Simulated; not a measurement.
# Yb2S6La2, a composed functional: a self-consistent calculation at fixed positions

Program: an electronic-structure code (development build), plane waves with its own PAW datasets. The cell is strained, with displaced atoms. It was generated, and needn't be a real material.

## Input

Lengths are in Å, energies in eV and positions fractional. Keys for the starting density, mixing and convergence are left out.

```yaml
crystal:
  lattice:
    - [3.873168, -0.005504, -0.057225]
    - [1.945443, -6.176897, -0.038063]
    - [0.138753, -0.014236, -9.660417]
  atoms:
    - { symbol: Yb, position: [0.999758, 0.004379, 0.001272] }
    - { symbol: Yb, position: [0.985671, 0.998063, 0.503074] }
    - { symbol: S, position: [0.355964, 0.294508, 0.935001] }
    - { symbol: S, position: [0.637022, 0.708896, 0.437442] }
    - { symbol: S, position: [0.653943, 0.71294, 0.06021] }
    - { symbol: S, position: [0.337648, 0.286399, 0.56216] }
    - { symbol: S, position: [0.074971, 0.832409, 0.748536] }
    - { symbol: S, position: [0.910441, 0.16764, 0.249572] }
    - { symbol: La, position: [0.740506, 0.513185, 0.749128] }
    - { symbol: La, position: [0.257379, 0.49966, 0.25526] }
kpoints:
  mp_grid: { grid: [5, 3, 2], shift: [0.5, 0.5, 0.0] }
magnetization:
  spin_polarized: false
scf:
  occupations: { method: methfessel_paxton, width: 0.0378 }
  lower_state_search: standard
hamiltonian:
  pseudopotentials: { kind: paw }
  xc: { exchange: r2scan, correlation: pbesol }
basis:
  ecutwfc: 500
```

## Result

- Free energy: -45659.2560 eV per cell, -4565.9256 eV per atom (its zero depends on the PAW datasets)
- Energy extrapolated to zero smearing: -45659.2566 eV per cell
- Valence electrons: 106
- k-points at the start of the run: 16
- Spin: not polarised

Electrons near each atom are the smooth valence density's integral over a sphere (radii in Å: Yb 1.40, S 1.32, La 1.40). The spheres may overlap, only waves up to 11 Å⁻¹ are summed, and the values aren't ionic charges.

| Atom | Electrons |
|---|---|
| Yb 1 | 22.03 |
| Yb 2 | 22.05 |
| S 3 | 5.42 |
| S 4 | 5.45 |
| S 5 | 5.42 |
| S 6 | 5.43 |
| S 7 | 5.55 |
| S 8 | 5.51 |
| La 9 | 8.16 |
| La 10 | 8.14 |

Long-wave Fourier components of the smooth valence density, as its integral over the cell times exp(-iG·r), in electrons:

| h k l | d, Å | Re | Im |
|---|---|---|---|
| 0 0 1 | 9.657 | -0.41 | 0.41 |
| 0 1 0 | 6.174 | 26.4 | 0.34 |
| 0 1 1 | 5.209 | -1.73 | -0.54 |
| 0 1 -1 | 5.195 | 2.04 | -0.90 |
| 0 0 2 | 4.829 | 29.9 | -0.62 |
| 0 1 2 | 3.809 | 41.7 | -2.19 |
| 0 1 -2 | 3.798 | 41.5 | 1.03 |
| 1 1 0 | 3.697 | 33.4 | 1.48 |
| 1 0 0 | 3.692 | 33.4 | 1.75 |
| 1 1 1 | 3.487 | 2.54 | -2.29 |
| 1 0 1 | 3.480 | -2.36 | -0.61 |
| 1 1 -1 | 3.421 | -2.18 | -1.44 |
| 1 0 -1 | 3.418 | 2.35 | -1.31 |
| 0 0 3 | 3.219 | 0.57 | 0.64 |

This state isn't known to be the ground state.
